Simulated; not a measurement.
# CsSbF6, a composed functional: a self-consistent calculation at fixed positions

Program: an electronic-structure code (development build), plane waves with its own PAW datasets. The cell is strained, with displaced atoms. It was generated, and needn't be a real material.

## Input

Lengths are in Å, energies in eV and positions fractional. Keys for the starting density, mixing and convergence are left out.

```yaml
crystal:
  lattice:
    - [3.975833, 2.324285, 2.683789]
    - [-4.124539, 2.378154, 2.852572]
    - [-0.027701, -4.560527, 2.650593]
  atoms:
    - { symbol: Cs, position: [0.515324, 0.517423, 0.50684] }
    - { symbol: Sb, position: [0.012226, 0.019565, 0.990721] }
    - { symbol: F, position: [0.175202, 0.285924, 0.912089] }
    - { symbol: F, position: [0.917575, 0.205921, 0.323775] }
    - { symbol: F, position: [0.294445, 0.901433, 0.200384] }
    - { symbol: F, position: [0.780832, 0.73447, 0.107882] }
    - { symbol: F, position: [0.076362, 0.801085, 0.724075] }
    - { symbol: F, position: [0.733312, 0.097105, 0.82764] }
kpoints:
  mp_grid: { grid: [4, 4, 4], shift: [0.5, 0.5, 0.5] }
magnetization:
  spin_polarized: false
scf:
  occupations: { method: fermi_dirac }
  lower_state_search: "off"
hamiltonian:
  pseudopotentials: { kind: paw }
  xc: { exchange: r2scan, correlation: pbe }
total_charge: -2
basis:
  ecutwfc: 500
```

## Result

- Free energy: -17033.2445 eV per cell, -2129.1556 eV per atom (its zero depends on the PAW datasets)
- Energy extrapolated to zero smearing: -17033.2444 eV per cell
- Valence electrons: 68
- k-points at the start of the run: 32
- Spin: not polarised

Electrons near each atom are the smooth valence density's integral over a sphere (radii in Å: Cs 1.40, Sb 1.40, F 0.96). The spheres may overlap, only waves up to 11 Å⁻¹ are summed, and the values aren't ionic charges.

| Atom | Electrons |
|---|---|
| Cs 1 | 6.77 |
| Sb 2 | 15.06 |
| F 3 | 6.94 |
| F 4 | 6.79 |
| F 5 | 6.83 |
| F 6 | 6.80 |
| F 7 | 6.88 |
| F 8 | 6.95 |

Long-wave Fourier components of the smooth valence density, as its integral over the cell times exp(-iG·r), in electrons:

| h k l | d, Å | Re | Im |
|---|---|---|---|
| 0 1 0 | 5.475 | 18.6 | -0.63 |
| 1 0 0 | 5.245 | 19.4 | 0.71 |
| 0 0 1 | 5.191 | 17.8 | 0.15 |
| 1 -1 0 | 4.047 | 14.6 | 3.44 |
| 0 1 -1 | 4.024 | 13.8 | -0.88 |
| 1 0 -1 | 3.982 | 13.0 | -3.76 |
| 1 1 0 | 3.572 | 15.3 | -4.21 |
| 0 1 1 | 3.554 | 17.3 | -0.70 |
| 1 0 1 | 3.454 | 13.8 | 1.66 |
| 1 1 -1 | 3.221 | 11.9 | -2.41 |
| 1 -1 -1 | 3.219 | 11.1 | 0.70 |
| 1 -1 1 | 3.165 | 11.8 | 2.30 |
| 0 2 0 | 2.737 | -4.77 | -0.82 |
| 1 1 1 | 2.726 | -18.0 | 1.96 |

This state isn't known to be the ground state.
